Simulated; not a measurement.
# RbNbO3, PBE: a self-consistent calculation at fixed positions

Program: an electronic-structure code (development build), plane waves with its own PAW datasets. The cell is strained, with displaced atoms. It was generated, and needn't be a real material.

## Input

Lengths are in Å, energies in eV and positions fractional. Keys for the starting density, mixing and convergence are left out.

```yaml
crystal:
  lattice:
    - [3.987238, 0.020249, -0.007195]
    - [0.020249, 3.964249, -0.006419]
    - [-0.007745, -0.00691, 4.312156]
  atoms:
    - { symbol: Rb, position: [0.992222, 0.001512, 0.994486] }
    - { symbol: Nb, position: [0.502664, 0.512331, 0.517896], spin: 1.0 }
    - { symbol: O, position: [0.496064, 0.498431, 0.948428] }
    - { symbol: O, position: [0.502088, 0.998717, 0.470895] }
    - { symbol: O, position: [0.00245, 0.493592, 0.468831] }
kpoints:
  mp_grid: { grid: [5, 5, 4], shift: [0.0, 0.0, 0.5] }
magnetization:
  spin_polarized: true
scf:
  occupations: { method: fermi_dirac }
hamiltonian:
  pseudopotentials: { kind: paw }
  xc: pbe
basis:
  ecutwfc: 420
```

## Result

- Free energy: -9526.6958 eV per cell, -1905.3392 eV per atom (its zero depends on the PAW datasets)
- Energy extrapolated to zero smearing: -9526.6958 eV per cell
- Valence electrons: 40
- k-points at the start of the run: 50
- Spin: collinear, with every site's spin moment under 0.01 μB

Electrons near each atom are the smooth valence density's integral over a sphere (radii in Å: Rb 1.40, Nb 1.40, O 0.95). The spheres may overlap, only waves up to 11 Å⁻¹ are summed, and the values aren't ionic charges.

| Atom | Electrons |
|---|---|
| Rb 1 | 7.57 |
| Nb 2 | 11.98 |
| O 3 | 5.71 |
| O 4 | 5.76 |
| O 5 | 5.74 |

Long-wave Fourier components of the smooth valence density, as the integral over the cell of the density times exp(-iG·r), in electrons:

| h k l | d, Å | Re | Im |
|---|---|---|---|
| 0 0 1 | 4.312 | -8.29 | 0.95 |
| 1 0 0 | 3.987 | -7.97 | 0.28 |
| 0 1 0 | 3.964 | -7.92 | 0.40 |
| 1 0 -1 | 2.933 | 6.25 | 2.11 |
| 0 1 -1 | 2.923 | 6.26 | 1.55 |
| 1 0 1 | 2.922 | 6.24 | -2.12 |
| 0 1 1 | 2.914 | 6.10 | -2.44 |
| 1 1 0 | 2.825 | 5.64 | -0.38 |
| 1 -1 0 | 2.797 | 5.58 | 1.00 |
| 1 1 -1 | 2.369 | 8.76 | -2.50 |
| 1 1 1 | 2.358 | 8.70 | 4.04 |
| 1 -1 -1 | 2.347 | 8.64 | -3.62 |
| 1 -1 1 | 2.346 | 8.63 | 2.88 |
| 0 0 2 | 2.156 | 15.3 | 3.76 |

This state isn't known to be the ground state.
